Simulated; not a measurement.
# Te2Tm2, PBE: a self-consistent calculation at fixed positions

Program: an electronic-structure code (development build), plane waves with its own PAW datasets. The cell matches entry 1527198 of the Crystallography Open Database, at 1.030 times its volume per atom.

## Input

Lengths are in Å, energies in eV and positions fractional. Keys for the starting density, mixing and convergence are left out.

```yaml
crystal:
  lattice:
    - [3.20456723, 3.20456723, 6.40913446]
    - [-3.20456723, 3.20456723, 0.0]
    - [3.20456723, 3.20456723, 0.0]
  atoms:
    - { symbol: Te, position: [0.0, 0.5, 0.5] }
    - { symbol: Te, position: [0.5, 0.0, 0.5] }
    - { symbol: Tm, position: [0.0, 0.0, 0.0], spin: 2.0 }
    - { symbol: Tm, position: [0.5, 0.5, 0.0], spin: 2.0 }
kpoints:
  mp_grid: { grid: [3, 4, 5], shift: [0.0, 0.0, 0.0] }
magnetization:
  spin_polarized: true
scf:
  occupations: { method: fermi_dirac }
hamiltonian:
  pseudopotentials: { kind: paw }
  xc: pbe
basis:
  ecutwfc: 420
```

## Result

- Free energy: -39789.3781 eV per cell, -9947.3445 eV per atom (its zero depends on the PAW datasets)
- Energy extrapolated to zero smearing: -39789.1603 eV per cell
- Valence electrons: 78
- k-points at the start of the run: 24
- Spin: collinear
- Total spin moment of the cell: about 2.2 μB

Electrons near each atom are the smooth valence density's integral over a sphere (radii in Å: Te 1.40, Tm 1.40). The spheres may overlap, only waves up to 11 Å⁻¹ are summed, and the values aren't ionic charges. The spin moments are the program's own, from other spheres that don't overlap.

| Atom | Electrons | Spin moment, μB |
|---|---|---|
| Te 1 | 14.26 | 0.00 |
| Te 2 | 14.26 | 0.00 |
| Tm 3 | 20.77 | 1.15 |
| Tm 4 | 20.77 | 1.15 |

Long-wave Fourier components of the smooth valence density, as its integral over the cell times exp(-iG·r), in electrons:

| h k l | d, Å | Re | Im |
|---|---|---|---|
| 0 0 1 | 3.700 | 12.8 | 0.00 |
| 1 1 0 | 3.700 | 12.8 | 0.00 |
| 1 -1 0 | 3.700 | 12.8 | 0.00 |
| 2 0 1 | 3.700 | 12.8 | 0.00 |
| 1 1 1 | 3.205 | 52.6 | 0.00 |
| 1 -1 1 | 3.205 | 52.6 | 0.00 |
| 2 0 0 | 3.205 | 52.6 | 0.00 |
| 2 0 2 | 2.266 | 40.2 | 0.00 |
| 0 2 0 | 2.266 | 40.2 | 0.00 |
| 1 1 -1 | 2.266 | 40.2 | 0.00 |
| 1 -1 -1 | 2.266 | 40.2 | 0.00 |
| 3 1 1 | 2.266 | 40.2 | 0.00 |
| 3 -1 1 | 2.266 | 40.2 | 0.00 |
| 2 0 -1 | 1.932 | 11.4 | 0.00 |

This state isn't known to be the ground state. An open f shell has many self-consistent states, and a run often ends in a higher one.
